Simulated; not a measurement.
# Ge2Zn2Na4Si, r2SCAN: a self-consistent calculation at fixed positions

Program: an electronic-structure code (development build), plane waves with its own PAW datasets. The cell is a crystal's, with a point defect. It was generated, and needn't be a real material.

## Input

Lengths are in Å, energies in eV and positions fractional. Keys for the starting density, mixing and convergence are left out.

```yaml
crystal:
  lattice:
    - [4.80626, 3.88116, -0.006927]
    - [4.798465, -3.871503, -0.011981]
    - [0.011314, -0.003746, -5.741669]
  atoms:
    - { symbol: Ge, position: [0.75868, 0.220647, 0.744693] }
    - { symbol: Ge, position: [0.229579, 0.751667, 0.205248] }
    - { symbol: Zn, position: [0.534691, 0.481267, 0.043541] }
    - { symbol: Zn, position: [0.469999, 0.486217, 0.50826] }
    - { symbol: Na, position: [0.321698, 0.04544, 0.707537] }
    - { symbol: Na, position: [0.664416, 0.007522, 0.222037] }
    - { symbol: Na, position: [0.014102, 0.340113, 0.294172] }
    - { symbol: Na, position: [0.980771, 0.671759, 0.784597] }
    - { symbol: Si, position: [0.608104, 0.747367, 0.58065] }
kpoints:
  mp_grid: { grid: [3, 3, 3], shift: [0.5, 0.5, 0.0] }
magnetization:
  spin_polarized: false
scf:
  occupations: { method: fermi_dirac, width: 0.0637 }
  lower_state_search: "off"
hamiltonian:
  pseudopotentials: { kind: paw }
  xc: r2scan
basis:
  ecutwfc: 500
```

## Result

- Free energy: -21847.9567 eV per cell, -2427.5507 eV per atom (its zero depends on the PAW datasets)
- Energy extrapolated to zero smearing: -21847.9257 eV per cell
- Valence electrons: 92
- k-points at the start of the run: 14
- Spin: not polarised

Electrons near each atom are the smooth valence density's integral over a sphere (radii in Å: Ge 1.40, Zn 1.40, Na 1.40, Si 1.40). The spheres may overlap, only waves up to 11 Å⁻¹ are summed, and the values aren't ionic charges.

| Atom | Electrons |
|---|---|
| Ge 1 | 12.78 |
| Ge 2 | 12.78 |
| Zn 3 | 11.21 |
| Zn 4 | 11.60 |
| Na 5 | 8.36 |
| Na 6 | 8.28 |
| Na 7 | 8.23 |
| Na 8 | 8.31 |
| Si 9 | 3.45 |

Long-wave Fourier components of the smooth valence density, as its integral over the cell times exp(-iG·r), in electrons:

| h k l | d, Å | Re | Im |
|---|---|---|---|
| 1 0 0 | 6.039 | -12.8 | 2.26 |
| 0 1 0 | 6.027 | -11.4 | -1.27 |
| 0 0 1 | 5.742 | -1.13 | -0.49 |
| 1 1 0 | 4.802 | 24.2 | 4.04 |
| 0 1 1 | 4.164 | 10.2 | 9.05 |
| 1 0 1 | 4.164 | -9.01 | 3.56 |
| 1 0 -1 | 4.158 | 12.8 | 1.24 |
| 0 1 -1 | 4.150 | -9.95 | 0.86 |
| 1 -1 0 | 3.876 | -13.2 | -1.04 |
| 1 1 1 | 3.691 | 4.92 | 0.09 |
| 1 1 -1 | 3.677 | 4.26 | 6.64 |
| 1 -1 -1 | 3.215 | -23.0 | -6.85 |
| 1 -1 1 | 3.211 | 15.0 | -3.61 |
| 2 0 0 | 3.019 | 2.57 | -3.10 |

This state isn't known to be the ground state.
